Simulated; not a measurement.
# Pb2W2Br2, PBEsol: a self-consistent calculation at fixed positions

Program: an electronic-structure code (development build), plane waves with its own PAW datasets. The cell is a known structure type with other elements put in, at an estimated volume. It was generated, and needn't be a real material.

## Input

Lengths are in Å, energies in eV and positions fractional. Keys for the starting density, mixing and convergence are left out.

```yaml
crystal:
  lattice:
    - [4.338467, 0.0, 0.0]
    - [0.0, 4.338467, 0.0]
    - [0.0, 0.0, 7.877742]
  atoms:
    - { symbol: Pb, position: [0.0, 0.5, 0.195] }
    - { symbol: Pb, position: [0.5, 0.0, 0.805] }
    - { symbol: W, position: [0.0, 0.0, 0.0] }
    - { symbol: W, position: [0.5, 0.5, 0.0] }
    - { symbol: Br, position: [0.0, 0.5, 0.65] }
    - { symbol: Br, position: [0.5, 0.0, 0.35] }
kpoints:
  mp_grid: { grid: [4, 4, 3], shift: [0.5, 0.5, 0.5] }
magnetization:
  spin_polarized: false
scf:
  occupations: { method: fermi_dirac, width: 0.1342 }
  lower_state_search: "off"
hamiltonian:
  pseudopotentials: { kind: paw }
  xc: pbesol
basis:
  ecutwfc: 420
```

## Result

- Free energy: -49488.2644 eV per cell, -8248.0441 eV per atom (its zero depends on the PAW datasets)
- Energy extrapolated to zero smearing: -49488.0746 eV per cell
- Valence electrons: 70
- k-points at the start of the run: 6
- Spin: not polarised

Electrons near each atom are the smooth valence density's integral over a sphere (radii in Å: Pb 1.40, W 1.40, Br 1.40). The spheres may overlap, only waves up to 11 Å⁻¹ are summed, and the values aren't ionic charges.

| Atom | Electrons |
|---|---|
| Pb 1 | 12.38 |
| Pb 2 | 12.38 |
| W 3 | 12.46 |
| W 4 | 12.46 |
| Br 5 | 5.95 |
| Br 6 | 5.95 |

Long-wave Fourier components of the smooth valence density, as its integral over the cell times exp(-iG·r), in electrons:

| h k l | d, Å | Re | Im |
|---|---|---|---|
| 0 0 1 | 7.878 | 26.4 | 0.00 |
| 0 0 2 | 3.939 | 1.83 | 0.00 |
| 0 1 1 | 3.800 | 0.00 | 10.8 |
| 0 1 -1 | 3.800 | 0.00 | -10.8 |
| 1 0 1 | 3.800 | 0.00 | -10.8 |
| 1 0 -1 | 3.800 | 0.00 | 10.8 |
| 1 1 0 | 3.068 | -6.16 | 0.00 |
| 1 -1 0 | 3.068 | -6.16 | 0.00 |
| 0 1 2 | 2.916 | 0.00 | 14.5 |
| 0 1 -2 | 2.916 | 0.00 | -14.5 |
| 1 0 2 | 2.916 | 0.00 | -14.5 |
| 1 0 -2 | 2.916 | 0.00 | 14.5 |
| 1 1 1 | 2.859 | 11.9 | 0.00 |
| 1 1 -1 | 2.859 | 11.9 | 0.00 |

This state isn't known to be the ground state.
